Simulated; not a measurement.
# CoAg2, PBE: a self-consistent calculation at fixed positions

Program: an electronic-structure code (development build), plane waves with its own PAW datasets. The cell is a known structure type with other elements put in, at an estimated volume. It was generated, and needn't be a real material.

## Input

Lengths are in Å, energies in eV and positions fractional. Keys for the starting density, mixing and convergence are left out.

```yaml
crystal:
  lattice:
    - [4.253303, 0.0, 0.0]
    - [0.0, 4.253303, 0.0]
    - [0.0, 0.0, 2.80189]
  atoms:
    - { symbol: Co, position: [0.0, 0.0, 0.0] }
    - { symbol: Ag, position: [0.0, 0.5, 0.5] }
    - { symbol: Ag, position: [0.5, 0.0, 0.5] }
kpoints:
  mp_grid: { grid: [4, 4, 6], shift: [0.5, 0.5, 0.0] }
magnetization:
  spin_polarized: false
scf:
  occupations: { method: fermi_dirac }
  lower_state_search: "off"
hamiltonian:
  pseudopotentials: { kind: paw }
  xc: pbe
basis:
  ecutwfc: 420
```

## Result

- Free energy: -20305.2417 eV per cell, -6768.4139 eV per atom (its zero depends on the PAW datasets)
- Energy extrapolated to zero smearing: -20305.1619 eV per cell
- Valence electrons: 55
- k-points at the start of the run: 12
- Spin: not polarised

Electrons near each atom are the smooth valence density's integral over a sphere (radii in Å: Co 1.39, Ag 1.40). The spheres may overlap, only waves up to 11 Å⁻¹ are summed, and the values aren't ionic charges.

| Atom | Electrons |
|---|---|
| Co 1 | 16.80 |
| Ag 2 | 18.23 |
| Ag 3 | 18.23 |

Long-wave Fourier components of the smooth valence density, as its integral over the cell times exp(-iG·r), in electrons:

| h k l | d, Å | Re | Im |
|---|---|---|---|
| 0 1 0 | 4.253 | 14.4 | 0.00 |
| 1 0 0 | 4.253 | 14.4 | 0.00 |
| 1 1 0 | 3.007 | -12.6 | 0.00 |
| 1 -1 0 | 3.007 | -12.6 | 0.00 |
| 0 0 1 | 2.802 | -11.8 | 0.00 |
| 0 1 1 | 2.340 | 10.8 | 0.00 |
| 0 1 -1 | 2.340 | 10.8 | 0.00 |
| 1 0 1 | 2.340 | 10.8 | 0.00 |
| 1 0 -1 | 2.340 | 10.8 | 0.00 |
| 0 2 0 | 2.127 | 28.1 | 0.00 |
| 2 0 0 | 2.127 | 28.1 | 0.00 |
| 1 1 1 | 2.050 | 27.0 | 0.00 |
| 1 1 -1 | 2.050 | 27.0 | 0.00 |
| 1 -1 1 | 2.050 | 27.0 | 0.00 |

This state isn't known to be the ground state.
